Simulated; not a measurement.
# O10Na2V4, PBE: a self-consistent calculation at fixed positions

Program: an electronic-structure code (development build), plane waves with its own PAW datasets. The cell matches entry 1542198 of the Crystallography Open Database, at 1.002 times its volume per atom.

## Input

Lengths are in Å, energies in eV and positions fractional. Keys for the starting density, mixing and convergence are left out.

```yaml
crystal:
  lattice:
    - [11.336672, 0.0, 0.0]
    - [0.0, 3.61444605, 0.0]
    - [0.0, 0.0, 4.79424446]
  atoms:
    - { symbol: O, position: [0.177, 0.0, 0.47] }
    - { symbol: O, position: [0.677, 0.5, 0.53] }
    - { symbol: Na, position: [0.465, 0.0, 0.44] }
    - { symbol: Na, position: [0.965, 0.5, 0.56] }
    - { symbol: O, position: [0.83, 0.0, 0.406] }
    - { symbol: O, position: [0.33, 0.5, 0.594] }
    - { symbol: O, position: [0.998, 0.0, 0.005] }
    - { symbol: O, position: [0.498, 0.5, 0.995] }
    - { symbol: O, position: [0.315, 0.0, 0.021] }
    - { symbol: O, position: [0.815, 0.5, 0.979] }
    - { symbol: V, position: [0.1614, 0.0, 0.119], spin: 2.0 }
    - { symbol: V, position: [0.6614, 0.5, 0.881], spin: -2.0 }
    - { symbol: O, position: [0.676, 0.0, 0.06] }
    - { symbol: O, position: [0.176, 0.5, 0.94] }
    - { symbol: V, position: [0.8537, 0.0, 0.0945], spin: 2.0 }
    - { symbol: V, position: [0.3537, 0.5, 0.9055], spin: -2.0 }
kpoints:
  mp_grid: { grid: [2, 5, 4], shift: [0.5, 0.5, 0.5] }
magnetization:
  spin_polarized: true
scf:
  occupations: { method: fermi_dirac }
hamiltonian:
  pseudopotentials: { kind: paw }
  xc: pbe
basis:
  ecutwfc: 420
```

## Result

- Free energy: -20305.4696 eV per cell, -1269.0919 eV per atom (its zero depends on the PAW datasets)
- Valence electrons: 130
- Spin: collinear
- Total spin moment of the cell: about -2.0 μB

Electrons near each atom are the smooth valence density's integral over a sphere (radii in Å: O 0.95, Na 1.40, V 1.40). The spheres may overlap, only waves up to 11 Å⁻¹ are summed, and the values aren't ionic charges. The spin moments are the program's own, from other spheres that don't overlap.

| Atom | Electrons | Spin moment, μB |
|---|---|---|
| O 1 | 5.61 | 0.06 |
| O 2 | 5.61 | 0.06 |
| Na 3 | 8.19 | 0.00 |
| Na 4 | 8.19 | 0.00 |
| O 5 | 5.86 | 0.01 |
| O 6 | 5.86 | 0.01 |
| O 7 | 5.78 | 0.03 |
| O 8 | 5.78 | 0.03 |
| O 9 | 5.82 | 0.00 |
| O 10 | 5.82 | 0.00 |
| V 11 | 13.70 | -0.51 |
| V 12 | 13.70 | -0.51 |
| O 13 | 5.68 | -0.01 |
| O 14 | 5.68 | -0.01 |
| V 15 | 14.94 | -0.20 |
| V 16 | 14.94 | -0.20 |

Long-wave Fourier components of the smooth valence density, as its integral over the cell times exp(-iG·r), in electrons:

| h k l | d, Å | Re | Im |
|---|---|---|---|
| 2 0 0 | 5.668 | -17.2 | 8.06 |
| 0 0 1 | 4.794 | 30.4 | 0.00 |
| 1 0 1 | 4.416 | 1.73 | -10.4 |
| 1 0 -1 | 4.416 | -1.73 | 10.4 |
| 2 0 1 | 3.660 | -13.9 | -2.15 |
| 2 0 -1 | 3.660 | -13.9 | -2.15 |
| 1 1 0 | 3.444 | 17.1 | -4.31 |
| 1 -1 0 | 3.444 | 17.1 | -4.31 |
| 3 0 1 | 2.968 | -0.76 | 25.4 |
| 3 0 -1 | 2.968 | 0.76 | -25.4 |
| 0 1 1 | 2.886 | 0.00 | -36.1 |
| 0 1 -1 | 2.886 | 0.00 | 36.1 |
| 4 0 0 | 2.834 | -15.2 | 15.2 |
| 1 1 1 | 2.797 | 20.0 | 3.96 |

This state isn't known to be the ground state.
